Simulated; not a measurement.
# ZnCu7Te12Hf4, PBE: a self-consistent calculation at fixed positions

Program: an electronic-structure code (development build), plane waves with its own PAW datasets. The cell is a crystal's, with a point defect. It was generated, and needn't be a real material.

## Input

Lengths are in Å, energies in eV and positions fractional. Keys for the starting density, mixing and convergence are left out.

```yaml
crystal:
  lattice:
    - [-0.14609, 8.00946, -0.199662]
    - [9.903607, -2.184238, -0.207515]
    - [1.061788, 0.160105, -7.328391]
  atoms:
    - { symbol: Zn, position: [0.487914, 0.903988, 0.148235] }
    - { symbol: Cu, position: [0.982327, 0.915575, 0.154691], spin: 1.0 }
    - { symbol: Cu, position: [0.022866, 0.087279, 0.847227], spin: 1.0 }
    - { symbol: Cu, position: [0.516586, 0.089193, 0.84512], spin: 1.0 }
    - { symbol: Te, position: [0.203355, 0.835452, 0.377551] }
    - { symbol: Te, position: [0.710769, 0.827495, 0.379066] }
    - { symbol: Te, position: [0.297303, 0.164258, 0.633779] }
    - { symbol: Te, position: [0.788225, 0.157168, 0.624776] }
    - { symbol: Te, position: [0.1327, 0.506241, 0.782475] }
    - { symbol: Te, position: [0.617272, 0.495705, 0.804601] }
    - { symbol: Te, position: [0.366203, 0.497835, 0.204147] }
    - { symbol: Te, position: [0.871435, 0.509859, 0.203977] }
    - { symbol: Cu, position: [0.143231, 0.581143, 0.424635], spin: 1.0 }
    - { symbol: Cu, position: [0.657257, 0.581481, 0.429485], spin: 1.0 }
    - { symbol: Cu, position: [0.361195, 0.430886, 0.583074], spin: 1.0 }
    - { symbol: Cu, position: [0.854513, 0.414771, 0.557572], spin: 1.0 }
    - { symbol: Te, position: [0.469751, 0.83436, 0.82629] }
    - { symbol: Te, position: [0.964303, 0.839506, 0.81993] }
    - { symbol: Te, position: [0.050613, 0.174873, 0.163408] }
    - { symbol: Te, position: [0.551285, 0.167861, 0.16903] }
    - { symbol: Hf, position: [0.188312, 0.714082, 0.042993] }
    - { symbol: Hf, position: [0.683262, 0.716265, 0.05234] }
    - { symbol: Hf, position: [0.319375, 0.29024, 0.938355] }
    - { symbol: Hf, position: [0.825425, 0.300811, 0.943336] }
kpoints:
  mp_grid: { grid: [3, 2, 3], shift: [0.0, 0.5, 0.0] }
magnetization:
  spin_polarized: true
scf:
  occupations: { method: fermi_dirac, width: 0.0244 }
hamiltonian:
  pseudopotentials: { kind: paw }
  xc: pbe
basis:
  ecutwfc: 420
```

## Result

- Free energy: -196348.7834 eV per cell, -8181.1993 eV per atom (its zero depends on the PAW datasets)
- Energy extrapolated to zero smearing: -196348.7753 eV per cell
- Valence electrons: 441
- k-points at the start of the run: 9
- Spin: collinear, with every site's spin moment under 0.01 μB

Electrons near each atom are the smooth valence density's integral over a sphere (radii in Å: Zn 1.40, Cu 1.40, Te 1.40, Hf 1.40). The spheres may overlap, only waves up to 11 Å⁻¹ are summed, and the values aren't ionic charges.

| Atom | Electrons |
|---|---|
| Zn 1 | 11.46 |
| Cu 2 | 18.64 |
| Cu 3 | 18.72 |
| Cu 4 | 18.71 |
| Te 5 | 14.20 |
| Te 6 | 14.25 |
| Te 7 | 14.26 |
| Te 8 | 14.21 |
| Te 9 | 14.24 |
| Te 10 | 14.23 |
| Te 11 | 14.17 |
| Te 12 | 14.24 |
| Cu 13 | 18.62 |
| Cu 14 | 18.64 |
| Cu 15 | 18.58 |
| Cu 16 | 18.55 |
| Te 17 | 14.36 |
| Te 18 | 14.29 |
| Te 19 | 14.35 |
| Te 20 | 14.29 |
| Hf 21 | 23.98 |
| Hf 22 | 24.03 |
| Hf 23 | 24.09 |
| Hf 24 | 23.97 |

Long-wave Fourier components of the smooth valence density, as the integral over the cell of the density times exp(-iG·r), in electrons:

| h k l | d, Å | Re | Im |
|---|---|---|---|
| 0 1 0 | 9.721 | -32.2 | -1.01 |
| 1 0 0 | 7.767 | 6.73 | 0.77 |
| 0 0 1 | 7.291 | 65.2 | 10.5 |
| 1 -1 0 | 6.944 | 7.72 | -2.66 |
| 0 1 1 | 6.378 | 107 | 2.72 |
| 1 0 1 | 5.551 | 7.24 | -12.4 |
| 1 1 0 | 5.457 | 4.51 | 4.37 |
| 0 1 -1 | 5.407 | -19.8 | -9.60 |
| 1 -1 -1 | 5.152 | 9.10 | 2.98 |
| 1 0 -1 | 5.108 | -4.75 | 6.66 |
| 1 -1 1 | 4.913 | 2.94 | -2.66 |
| 0 2 0 | 4.861 | -11.6 | -3.52 |
| 1 1 1 | 4.733 | 1.65 | -2.02 |
| 1 -2 0 | 4.660 | 8.02 | -6.95 |

This state isn't known to be the ground state.
